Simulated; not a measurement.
# Re4Yb2, PBE: a self-consistent calculation at fixed positions

Program: an electronic-structure code (development build), plane waves with its own PAW datasets. The cell is disordered. It was generated, and needn't be a real material.

## Input

Lengths are in Å, energies in eV and positions fractional. Keys for the starting density, mixing and convergence are left out.

```yaml
crystal:
  lattice:
    - [4.792815, -0.418648, 0.868208]
    - [-0.45962, 5.352373, -0.233589]
    - [-1.0231, -0.619899, 4.556045]
  atoms:
    - { symbol: Re, position: [0.427911, 0.399419, 0.607047] }
    - { symbol: Re, position: [0.911315, 0.309514, 0.731263] }
    - { symbol: Re, position: [0.430866, 0.960657, 0.761108] }
    - { symbol: Re, position: [0.868022, 0.762688, 0.630893] }
    - { symbol: Yb, position: [0.294847, 0.621673, 0.147289] }
    - { symbol: Yb, position: [0.978494, 0.050813, 0.18625] }
kpoints:
  mp_grid: { grid: [4, 4, 4], shift: [0.5, 0.0, 0.0] }
magnetization:
  spin_polarized: false
scf:
  occupations: { method: fermi_dirac }
  lower_state_search: "off"
hamiltonian:
  pseudopotentials: { kind: paw }
  xc: pbe
basis:
  ecutwfc: 420
```

## Result

- Free energy: -71057.4442 eV per cell, -11842.9074 eV per atom (its zero depends on the PAW datasets)
- Energy extrapolated to zero smearing: -71057.2865 eV per cell
- Valence electrons: 108
- k-points at the start of the run: 32
- Spin: not polarised

Electrons near each atom are the smooth valence density's integral over a sphere (radii in Å: Re 1.40, Yb 1.40). The spheres may overlap, only waves up to 11 Å⁻¹ are summed, and the values aren't ionic charges.

| Atom | Electrons |
|---|---|
| Re 1 | 13.87 |
| Re 2 | 13.88 |
| Re 3 | 13.68 |
| Re 4 | 13.77 |
| Yb 5 | 22.35 |
| Yb 6 | 22.36 |

Long-wave Fourier components of the smooth valence density, as its integral over the cell times exp(-iG·r), in electrons:

| h k l | d, Å | Re | Im |
|---|---|---|---|
| 0 1 0 | 5.222 | 3.21 | 4.42 |
| 1 0 0 | 4.803 | 11.1 | -11.9 |
| 0 0 1 | 4.646 | 2.48 | 4.10 |
| 1 -1 0 | 3.911 | 8.03 | 20.9 |
| 0 1 -1 | 3.790 | -2.33 | 8.48 |
| 1 0 -1 | 3.442 | 19.5 | 1.74 |
| 1 1 0 | 3.250 | 24.5 | 5.48 |
| 1 0 1 | 3.245 | -9.87 | -24.2 |
| 0 1 1 | 3.221 | 12.2 | 0.56 |
| 1 -1 1 | 3.107 | 10.1 | 3.20 |
| 1 -1 -1 | 2.889 | -27.9 | 26.9 |
| 1 1 -1 | 2.859 | 6.92 | 26.7 |
| 0 2 0 | 2.611 | 8.93 | -8.03 |
| 1 1 1 | 2.503 | 20.0 | -32.4 |

This state isn't known to be the ground state.
